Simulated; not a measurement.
# Sr2MoFeO6, a composed functional +U: a self-consistent calculation at fixed positions

Program: an electronic-structure code (development build), plane waves with its own PAW datasets. The cell is strained, with displaced atoms. It was generated, and needn't be a real material.

## Input

Lengths are in Å, energies in eV and positions fractional. Keys for the starting density, mixing and convergence are left out.

```yaml
crystal:
  lattice:
    - [0.074179, 5.578305, 0.018437]
    - [5.699209, 0.074179, 0.039971]
    - [2.858335, 2.813161, -4.049123]
  atoms:
    - { symbol: Sr, position: [0.748729, 0.261521, 0.493023] }
    - { symbol: Sr, position: [0.253641, 0.748284, 0.483284] }
    - { symbol: Mo, position: [0.509091, 0.498978, 0.994695], spin: 2.0 }
    - { symbol: Fe, position: [0.003244, 0.994422, 0.010028], spin: 4.0 }
    - { symbol: O, position: [0.22562, 0.215441, 0.55295] }
    - { symbol: O, position: [0.762173, 0.77215, 0.475736] }
    - { symbol: O, position: [0.245118, 0.263176, 0.993645] }
    - { symbol: O, position: [0.254173, 0.756297, 0.999811] }
    - { symbol: O, position: [0.758676, 0.748715, 0.98967] }
    - { symbol: O, position: [0.758045, 0.264684, 0.996501] }
kpoints:
  mp_grid: { grid: [4, 4, 5], shift: [0.5, 0.0, 0.0] }
magnetization:
  spin_polarized: true
scf:
  occupations: { method: fermi_dirac }
  lower_state_search: "off"
hamiltonian:
  pseudopotentials: { kind: paw }
  xc:
    exchange: { pbe: { weight: 1.0, kappa: 1.169, mu: 0.256 } }
    correlation: { pbe: 1.0 }
  hubbard:
    projectors: all-electron-ortho-atomic
    sites: [{ species: Fe, l: d, u_eff: 5.47 }]
basis:
  ecutwfc: 420
```

## Result

- Free energy: -20059.0856 eV per cell, -2005.9086 eV per atom (its zero depends on the PAW datasets)
- Energy extrapolated to zero smearing: -20059.0457 eV per cell
- Valence electrons: 86
- k-points at the start of the run: 40
- Spin: collinear
- Total spin moment of the cell: about 4.0 μB

Electrons near each atom are the smooth valence density's integral over a sphere (radii in Å: Sr 1.40, Mo 1.40, Fe 1.40, O 0.95). The spheres may overlap, only waves up to 11 Å⁻¹ are summed, and the values aren't ionic charges. The spin moments are the program's own, from other spheres that don't overlap.

| Atom | Electrons | Spin moment, μB |
|---|---|---|
| Sr 1 | 8.00 | 0.00 |
| Sr 2 | 8.01 | 0.00 |
| Mo 3 | 13.00 | -0.39 |
| Fe 4 | 16.23 | 3.80 |
| O 5 | 5.69 | 0.11 |
| O 6 | 5.71 | 0.09 |
| O 7 | 5.71 | 0.06 |
| O 8 | 5.73 | 0.09 |
| O 9 | 5.71 | 0.04 |
| O 10 | 5.75 | 0.04 |

Eigenvalues of the Hubbard occupation matrices (spin up; spin down):

- Fe 4 3d: 0.98 0.99 0.99 1.00 1.00; 0.11 0.15 0.15 0.20 0.25

Long-wave Fourier components of the smooth valence density, as the integral over the cell of the density times exp(-iG·r), in electrons:

| h k l | d, Å | Re | Im |
|---|---|---|---|
| 0 1 0 | 4.701 | 3.52 | 0.54 |
| 0 1 1 | 4.641 | 3.84 | -0.71 |
| 1 0 0 | 4.617 | 4.62 | 0.30 |
| 1 0 1 | 4.590 | 4.46 | -0.94 |
| 0 0 1 | 4.078 | 20.7 | 0.18 |
| 1 1 1 | 4.039 | 20.3 | -2.37 |
| 1 -1 0 | 3.934 | 20.3 | -1.62 |
| 1 1 0 | 2.890 | 18.5 | -1.70 |
| 1 1 2 | 2.849 | 17.9 | -0.44 |
| 0 2 1 | 2.849 | 17.9 | 1.67 |
| 1 -1 1 | 2.839 | 18.1 | 0.44 |
| 1 -1 -1 | 2.824 | 17.8 | -2.21 |
| 2 0 1 | 2.788 | 17.5 | -0.98 |
| 0 1 -1 | 2.467 | 0.14 | 0.77 |

This state isn't known to be the ground state.
